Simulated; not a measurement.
# TiS2, a composed functional: a self-consistent calculation at fixed positions

Program: an electronic-structure code (development build), plane waves with its own PAW datasets. The cell is a known structure type with other elements put in, at an estimated volume. It was generated, and needn't be a real material.

## Input

Lengths are in Å, energies in eV and positions fractional. Keys for the starting density, mixing and convergence are left out.

```yaml
crystal:
  lattice:
    - [3.171148, 0.0, 0.0]
    - [-1.585574, 0.915433, 6.115285]
    - [1.585574, -2.746298, 0.0]
  atoms:
    - { symbol: Ti, position: [0.0, 0.0, 0.0], spin: 1.0 }
    - { symbol: S, position: [0.75, 0.25, 0.75], spin: 0.0 }
    - { symbol: S, position: [0.25, 0.75, 0.25], spin: 0.0 }
kpoints:
  mp_grid: { grid: [4, 2, 4], shift: [0, 0, 0] }
magnetization:
  spin_polarized: true
scf:
  occupations: { method: fermi_dirac }
hamiltonian:
  pseudopotentials: { kind: paw }
  xc: { exchange: pbe, correlation: pbe, exx: { coeff: 0.434 } }
basis:
  ecutwfc: 420
```

## Result

The hybrid ran on the mesh above. Its free energy and density were then corrected to a 7×3×7 mesh, by adding the change that a PBE run showed between the two meshes.

- Free energy: -4309.6675 eV per cell, -1436.5558 eV per atom (its zero depends on the PAW datasets)
- Valence electrons: 24
- k-points at the start of the run: 14
- Spin: collinear
- Total spin moment of the cell: about 0.0 μB

Electrons near each atom are the smooth valence density's integral over a sphere (radii in Å: Ti 1.40, S 1.32). The spheres may overlap, only waves up to 11 Å⁻¹ are summed, and the values aren't ionic charges. The spin moments are the program's own, from other spheres that don't overlap.

| Atom | Electrons | Spin moment, μB |
|---|---|---|
| Ti 1 | 11.23 | -0.04 |
| S 2 | 5.46 | 0.02 |
| S 3 | 5.46 | 0.02 |

Long-wave Fourier components of the smooth valence density, as its integral over the cell times exp(-iG·r), in electrons:

| h k l | d, Å | Re | Im |
|---|---|---|---|
| 0 1 0 | 6.115 | 10.3 | 0.00 |
| 0 2 0 | 3.058 | 1.83 | 0.00 |
| 0 0 1 | 2.716 | 6.56 | 0.00 |
| 1 -1 1 | 2.716 | 6.57 | 0.00 |
| 1 0 0 | 2.716 | 6.56 | 0.00 |
| 0 1 -1 | 2.631 | 2.32 | 0.00 |
| 1 0 1 | 2.631 | 2.33 | 0.00 |
| 1 -1 0 | 2.631 | 2.32 | 0.00 |
| 0 1 1 | 2.356 | 8.73 | 0.00 |
| 1 1 0 | 2.356 | 8.73 | 0.00 |
| 1 -2 1 | 2.356 | 8.73 | 0.00 |
| 0 2 -1 | 2.199 | 5.15 | 0.00 |
| 1 1 1 | 2.199 | 5.14 | 0.00 |
| 1 -2 0 | 2.199 | 5.15 | 0.00 |

This state isn't known to be the ground state.
